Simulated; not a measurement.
# O12La4Ni4, PBE +U: a self-consistent calculation at fixed positions

Program: an electronic-structure code (development build), plane waves with its own PAW datasets. The cell is a known structure type with other elements put in, at an estimated volume. It was generated, and needn't be a real material.

## Input

Lengths are in Å, energies in eV and positions fractional. Keys for the starting density, mixing and convergence are left out.

```yaml
crystal:
  lattice:
    - [0.0, 5.48270334, 0.0]
    - [5.41153918, 0.0, 0.0]
    - [5.26955642, 0.0, 7.70229063]
  atoms:
    - { symbol: O, position: [0.1932, 0.25, 0.5] }
    - { symbol: O, position: [0.6932, 0.25, 0.0] }
    - { symbol: O, position: [0.3068, 0.75, 0.0] }
    - { symbol: O, position: [0.8068, 0.75, 0.5] }
    - { symbol: La, position: [0.25019, 0.25, 0.0] }
    - { symbol: La, position: [0.75019, 0.25, 0.5] }
    - { symbol: La, position: [0.24981, 0.75, 0.5] }
    - { symbol: La, position: [0.74981, 0.75, 0.0] }
    - { symbol: O, position: [0.0332, 0.7948, 0.2293] }
    - { symbol: O, position: [0.5332, 0.7948, 0.7293] }
    - { symbol: O, position: [0.0332, 0.7052, 0.7707] }
    - { symbol: O, position: [0.5332, 0.7052, 0.2707] }
    - { symbol: O, position: [0.4668, 0.2052, 0.2707] }
    - { symbol: O, position: [0.9668, 0.2052, 0.7707] }
    - { symbol: O, position: [0.4668, 0.2948, 0.7293] }
    - { symbol: O, position: [0.9668, 0.2948, 0.2293] }
    - { symbol: Ni, position: [0.25, 0.5, 0.25], spin: 2.0 }
    - { symbol: Ni, position: [0.75, 0.5, 0.75], spin: 2.0 }
    - { symbol: Ni, position: [0.25, 0.0, 0.75], spin: 2.0 }
    - { symbol: Ni, position: [0.75, 0.0, 0.25], spin: -2.0 }
kpoints:
  mp_grid: { grid: [4, 4, 3], shift: [0.5, 0.5, 0.0] }
magnetization:
  spin_polarized: true
scf:
  occupations: { method: cold, width: 0.0479 }
hamiltonian:
  pseudopotentials: { kind: paw }
  xc: pbe
  hubbard: { projectors: atomic, sites: [{ species: Ni, l: d, u_eff: 1.21 }] }
basis:
  ecutwfc: 420
```

## Result

- Free energy: -55179.5230 eV per cell, -2758.9761 eV per atom (its zero depends on the PAW datasets)
- Energy extrapolated to zero smearing: -55179.5225 eV per cell
- Valence electrons: 188
- k-points at the start of the run: 24
- Spin: collinear
- Total spin moment of the cell: about 3.7 μB

Electrons near each atom are the smooth valence density's integral over a sphere (radii in Å: O 0.95, La 1.40, Ni 1.38). The spheres may overlap, only waves up to 11 Å⁻¹ are summed, and the values aren't ionic charges. The spin moments are the program's own, from other spheres that don't overlap.

| Atom | Electrons | Spin moment, μB |
|---|---|---|
| O 1 | 5.67 | 0.02 |
| O 2 | 5.67 | 0.02 |
| O 3 | 5.67 | 0.02 |
| O 4 | 5.67 | 0.02 |
| La 5 | 8.17 | 0.00 |
| La 6 | 8.17 | 0.00 |
| La 7 | 8.17 | 0.00 |
| La 8 | 8.17 | 0.00 |
| O 9 | 5.67 | 0.03 |
| O 10 | 5.67 | 0.03 |
| O 11 | 5.67 | 0.03 |
| O 12 | 5.67 | 0.03 |
| O 13 | 5.67 | 0.03 |
| O 14 | 5.67 | 0.03 |
| O 15 | 5.67 | 0.03 |
| O 16 | 5.67 | 0.03 |
| Ni 17 | 18.49 | 0.81 |
| Ni 18 | 18.49 | 0.81 |
| Ni 19 | 18.49 | 0.81 |
| Ni 20 | 18.49 | 0.81 |

Long-wave Fourier components of the smooth valence density, as its integral over the cell times exp(-iG·r), in electrons:

| h k l | d, Å | Re | Im |
|---|---|---|---|
| 1 0 1 | 4.467 | -2.09 | 0.00 |
| 1 0 -1 | 4.467 | -2.09 | 0.00 |
| 0 0 2 | 3.851 | -55.3 | 0.00 |
| 1 1 1 | 3.851 | 54.1 | 0.00 |
| 1 -1 -1 | 3.851 | -54.1 | 0.00 |
| 2 0 0 | 2.741 | -46.9 | 0.00 |
| 1 1 -1 | 2.741 | -46.3 | 0.00 |
| 1 -1 1 | 2.741 | 46.3 | 0.00 |
| 1 1 3 | 2.705 | -49.3 | 0.00 |
| 1 -1 -3 | 2.705 | 49.3 | 0.00 |
| 0 2 2 | 2.705 | -49.0 | 0.00 |
| 2 1 0 | 2.336 | 1.87 | 0.00 |
| 2 -1 0 | 2.336 | -1.87 | 0.00 |
| 2 1 2 | 2.325 | -21.4 | 0.00 |

This state isn't known to be the ground state.
